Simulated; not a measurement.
# FOBr4, PBE: a self-consistent calculation at fixed positions

Program: an electronic-structure code (development build), plane waves with its own PAW datasets. The cell is a known structure type with other elements put in, at an estimated volume. It was generated, and needn't be a real material.

## Input

Lengths are in Å, energies in eV and positions fractional. Keys for the starting density, mixing and convergence are left out.

```yaml
crystal:
  lattice:
    - [0.0, 0.0, 4.140392]
    - [4.394309, -4.394309, 2.070196]
    - [4.394309, 4.394309, -2.070196]
  atoms:
    - { symbol: F, position: [0.0, 0.0, 0.0] }
    - { symbol: O, position: [0.545, 0.0, 0.0] }
    - { symbol: Br, position: [0.3373, 0.8085, 0.3253] }
    - { symbol: Br, position: [0.1458, 0.6747, 0.8085] }
    - { symbol: Br, position: [0.8205, 0.1915, 0.6747] }
    - { symbol: Br, position: [0.012, 0.3253, 0.1915] }
kpoints:
  mp_grid: { grid: [5, 3, 3], shift: [0.0, 0.5, 0.5] }
magnetization:
  spin_polarized: false
scf:
  occupations: { method: fermi_dirac }
  lower_state_search: "off"
hamiltonian:
  pseudopotentials: { kind: paw }
  xc: pbe
total_charge: 2
basis:
  ecutwfc: 420
```

## Result

- Free energy: -12498.6260 eV per cell, -2083.1043 eV per atom (its zero depends on the PAW datasets)
- Energy extrapolated to zero smearing: -12498.3792 eV per cell
- Valence electrons: 39
- k-points at the start of the run: 23
- Spin: not polarised

Electrons near each atom are the smooth valence density's integral over a sphere (radii in Å: F 0.96, O 0.95, Br 1.40). The spheres may overlap, only waves up to 11 Å⁻¹ are summed, and the values aren't ionic charges.

| Atom | Electrons |
|---|---|
| F 1 | 6.42 |
| O 2 | 5.03 |
| Br 3 | 5.42 |
| Br 4 | 5.42 |
| Br 5 | 5.42 |
| Br 6 | 5.42 |

Long-wave Fourier components of the smooth valence density, as its integral over the cell times exp(-iG·r), in electrons:

| h k l | d, Å | Re | Im |
|---|---|---|---|
| 0 0 1 | 6.215 | 11.0 | 0.00 |
| 0 1 0 | 6.215 | 11.0 | 0.00 |
| 0 1 1 | 4.394 | 8.16 | 0.00 |
| 0 1 -1 | 4.394 | 8.16 | 0.00 |
| 1 0 0 | 3.746 | 6.69 | -1.68 |
| 1 0 -1 | 3.746 | 6.69 | -1.68 |
| 1 1 0 | 3.746 | 6.69 | -1.68 |
| 1 1 -1 | 3.746 | 6.69 | -1.68 |
| 0 0 2 | 3.107 | 2.01 | 0.00 |
| 0 2 0 | 3.107 | 2.01 | 0.00 |
| 1 0 1 | 2.851 | 0.46 | 1.53 |
| 1 0 -2 | 2.851 | -6.00 | 5.01 |
| 1 1 1 | 2.851 | -6.00 | 5.01 |
| 1 1 -2 | 2.851 | 0.47 | 1.53 |

This state isn't known to be the ground state.
